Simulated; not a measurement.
# ErPt4Bi2Cl, r2SCAN: a self-consistent calculation at fixed positions

Program: an electronic-structure code (development build), plane waves with its own PAW datasets. The cell is a known structure type with other elements put in, at an estimated volume. It was generated, and needn't be a real material.

## Input

Lengths are in Å, energies in eV and positions fractional. Keys for the starting density, mixing and convergence are left out.

```yaml
crystal:
  lattice:
    - [4.132017, 0.0, 0.0]
    - [0.0, 4.132017, 0.0]
    - [0.0, 0.0, 9.548829]
  atoms:
    - { symbol: Er, position: [0.0, 0.0, 0.0] }
    - { symbol: Pt, position: [0.5, 0.0, 0.848] }
    - { symbol: Pt, position: [0.0, 0.5, 0.848] }
    - { symbol: Pt, position: [0.5, 0.0, 0.152] }
    - { symbol: Pt, position: [0.0, 0.5, 0.152] }
    - { symbol: Bi, position: [0.5, 0.5, 0.7196] }
    - { symbol: Bi, position: [0.5, 0.5, 0.2804] }
    - { symbol: Cl, position: [0.0, 0.0, 0.5] }
kpoints:
  mp_grid: { grid: [4, 4, 2], shift: [0.0, 0.0, 0.0] }
magnetization:
  spin_polarized: false
scf:
  occupations: { method: gaussian, width: 0.0192 }
  lower_state_search: standard
hamiltonian:
  pseudopotentials: { kind: paw }
  xc: r2scan
basis:
  ecutwfc: 500
```

## Result

- Free energy: -88144.2409 eV per cell, -11018.0301 eV per atom (its zero depends on the PAW datasets)
- Energy extrapolated to zero smearing: -88144.2367 eV per cell
- Valence electrons: 131
- k-points at the start of the run: 20 (the crystal's symmetry wasn't imposed)
- Spin: not polarised

Electrons near each atom are the smooth valence density's integral over a sphere (radii in Å: Er 1.40, Pt 1.40, Bi 1.40, Cl 1.28). The spheres may overlap, only waves up to 11 Å⁻¹ are summed, and the values aren't ionic charges.

| Atom | Electrons |
|---|---|
| Er 1 | 21.09 |
| Pt 2 | 17.61 |
| Pt 3 | 17.61 |
| Pt 4 | 17.61 |
| Pt 5 | 17.61 |
| Bi 6 | 13.51 |
| Bi 7 | 13.51 |
| Cl 8 | 6.15 |

Long-wave Fourier components of the smooth valence density, as its integral over the cell times exp(-iG·r), in electrons:

| h k l | d, Å | Re | Im |
|---|---|---|---|
| 0 0 1 | 9.549 | 48.3 | 0.00 |
| 0 0 2 | 4.774 | -16.5 | 0.00 |
| 0 1 0 | 4.132 | 1.69 | 0.00 |
| 1 0 0 | 4.132 | 1.68 | 0.00 |
| 0 1 1 | 3.792 | 15.7 | 0.00 |
| 0 1 -1 | 3.792 | 15.7 | 0.00 |
| 1 0 1 | 3.792 | 15.7 | 0.00 |
| 1 0 -1 | 3.792 | 15.7 | 0.00 |
| 0 0 3 | 3.183 | -23.9 | 0.00 |
| 0 1 2 | 3.124 | 33.9 | 0.00 |
| 0 1 -2 | 3.124 | 33.9 | 0.00 |
| 1 0 2 | 3.124 | 33.9 | 0.00 |
| 1 0 -2 | 3.124 | 33.9 | 0.00 |
| 1 1 0 | 2.922 | -9.51 | 0.00 |

This state isn't known to be the ground state.
